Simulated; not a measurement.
# NbS2, PBE +U with spin-orbit coupling: a self-consistent calculation at fixed positions

Program: an electronic-structure code (development build), plane waves with its own PAW datasets. The cell is a known structure type with other elements put in, then strained and with its atoms displaced. It was generated, and needn't be a real material.

## Input

Lengths are in Å, energies in eV and positions fractional. Keys for the starting density, mixing and convergence are left out.

```yaml
crystal:
  lattice:
    - [3.349889, 0.048261, 0.025932]
    - [-1.633149, 2.823679, -0.045878]
    - [-1.613708, 0.855816, 6.132884]
  atoms:
    - { symbol: Nb, position: [0.404597, 0.678322, 0.985977], spin: 1, spin_axis: [-0.25218, 0.13374, 0.95839] }
    - { symbol: S, position: [0.58032, 0.424274, 0.745252] }
    - { symbol: S, position: [0.571102, 0.118568, 0.264386] }
kpoints:
  mp_grid: { grid: [6, 6, 3], shift: [0.0, 0.5, 0.5] }
magnetization:
  noncollinear: true
  spin_orbit: true
scf:
  occupations: { method: fermi_dirac }
hamiltonian:
  pseudopotentials: { kind: paw_fr }
  xc: pbe
  hubbard:
    projectors: all-electron-ortho-atomic
    sites: [{ species: Nb, l: d, u_eff: 1.47 }]
basis:
  ecutwfc: 420
```

## Result

- Free energy: -6357.4931 eV per cell, -2119.1644 eV per atom (its zero depends on the PAW datasets)
- Energy extrapolated to zero smearing: -6357.4559 eV per cell
- Valence electrons: 25
- k-points at the start of the run: 108
- Spin: spinor wavefunctions
- Total spin moment of the cell: about (-0.1, 0.1, 0.3) μB

Electrons near each atom are the smooth valence density's integral over a sphere (radii in Å: Nb 1.40, S 1.32). The spheres may overlap, only waves up to 11 Å⁻¹ are summed, and the values aren't ionic charges. The spin moments are the program's own, under a smooth weight round each atom that overlaps its neighbours', so an atom can show some of a neighbour's spin and they needn't add up to the total.

| Atom | Electrons | Spin moment (x, y, z), μB |
|---|---|---|
| Nb 1 | 11.63 | -0.04, 0.04, 0.17 |
| S 2 | 5.57 | -0.01, 0.01, 0.03 |
| S 3 | 5.40 | -0.01, 0.01, 0.03 |

Eigenvalues of the Hubbard occupation matrices (spin and orbital together):

- Nb 1 4d: 0.32 0.34 0.34 0.38 0.39 0.41 0.46 0.46 0.48 0.52

Long-wave Fourier components of the smooth valence density, as the integral over the cell of the density times exp(-iG·r), in electrons:

| h k l | d, Å | Re | Im |
|---|---|---|---|
| 0 0 1 | 6.155 | 10.2 | 0.96 |
| 0 0 2 | 3.078 | 1.40 | 1.57 |
| 1 0 0 | 2.889 | -9.79 | -1.39 |
| 0 1 0 | 2.823 | -3.11 | 2.97 |
| 1 -1 -1 | 2.806 | -1.44 | 2.81 |
| 1 0 -1 | 2.786 | -5.15 | -3.20 |
| 1 -1 0 | 2.743 | -1.77 | 3.47 |
| 0 1 1 | 2.703 | -3.58 | 1.73 |
| 1 0 1 | 2.472 | -4.16 | -3.40 |
| 0 1 -1 | 2.448 | -1.54 | 7.70 |
| 1 -1 -2 | 2.398 | 0.71 | 7.02 |
| 1 0 -2 | 2.290 | -1.77 | -3.07 |
| 1 -1 1 | 2.284 | -0.28 | 6.66 |
| 0 1 2 | 2.230 | -2.29 | 5.11 |

This state isn't known to be the ground state.
